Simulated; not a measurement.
# Ru2Cd6, PBE: a self-consistent calculation at fixed positions

Program: an electronic-structure code (development build), plane waves with its own PAW datasets. The cell is a known structure type with other elements put in, then strained and with its atoms displaced. It was generated, and needn't be a real material.

## Input

Lengths are in Å, energies in eV and positions fractional. Keys for the starting density, mixing and convergence are left out.

```yaml
crystal:
  lattice:
    - [0.006624, 4.368606, -0.005127]
    - [4.365062, 0.006624, -0.001352]
    - [2.188633, 2.198193, -8.975003]
  atoms:
    - { symbol: Ru, position: [0.158605, 0.117922, 0.761928] }
    - { symbol: Ru, position: [0.88781, 0.89701, 0.250758] }
    - { symbol: Cd, position: [0.497987, 0.949853, 0.010711] }
    - { symbol: Cd, position: [0.023724, 0.536365, 0.996514] }
    - { symbol: Cd, position: [0.784649, 0.221541, 0.511683] }
    - { symbol: Cd, position: [0.276189, 0.780749, 0.507994] }
    - { symbol: Cd, position: [0.625193, 0.583861, 0.752534] }
    - { symbol: Cd, position: [0.376531, 0.40274, 0.255502] }
kpoints:
  mp_grid: { grid: [4, 4, 2], shift: [0.0, 0.0, 0.5] }
magnetization:
  spin_polarized: false
scf:
  occupations: { method: fermi_dirac }
  lower_state_search: "off"
hamiltonian:
  pseudopotentials: { kind: paw }
  xc: pbe
basis:
  ecutwfc: 420
```

## Result

- Free energy: -61281.5716 eV per cell, -7660.1964 eV per atom (its zero depends on the PAW datasets)
- Energy extrapolated to zero smearing: -61281.4724 eV per cell
- Valence electrons: 152
- k-points at the start of the run: 16
- Spin: not polarised

Electrons near each atom are the smooth valence density's integral over a sphere (radii in Å: Ru 1.40, Cd 1.40). The spheres may overlap, only waves up to 11 Å⁻¹ are summed, and the values aren't ionic charges.

| Atom | Electrons |
|---|---|
| Ru 1 | 14.75 |
| Ru 2 | 14.71 |
| Cd 3 | 18.74 |
| Cd 4 | 18.73 |
| Cd 5 | 18.70 |
| Cd 6 | 18.70 |
| Cd 7 | 18.71 |
| Cd 8 | 18.69 |

Long-wave Fourier components of the smooth valence density, as its integral over the cell times exp(-iG·r), in electrons:

| h k l | d, Å | Re | Im |
|---|---|---|---|
| 0 0 1 | 8.972 | 0.71 | 1.45 |
| 0 0 2 | 4.486 | 7.33 | -1.87 |
| 1 0 1 | 4.247 | -4.96 | -3.71 |
| 1 0 0 | 4.242 | -6.11 | -5.02 |
| 0 1 1 | 4.242 | -6.45 | 5.94 |
| 0 1 0 | 4.241 | -2.57 | 6.56 |
| 1 0 2 | 3.532 | 9.86 | 1.59 |
| 0 1 2 | 3.527 | 14.3 | 6.57 |
| 0 1 -1 | 3.525 | -3.74 | 10.1 |
| 1 0 -1 | 3.524 | 4.50 | -1.53 |
| 1 1 1 | 3.092 | -6.40 | 3.95 |
| 1 -1 0 | 3.083 | -6.93 | 4.69 |
| 0 0 3 | 2.991 | -1.11 | 3.32 |
| 1 1 2 | 2.926 | -6.09 | -6.64 |

This state isn't known to be the ground state.
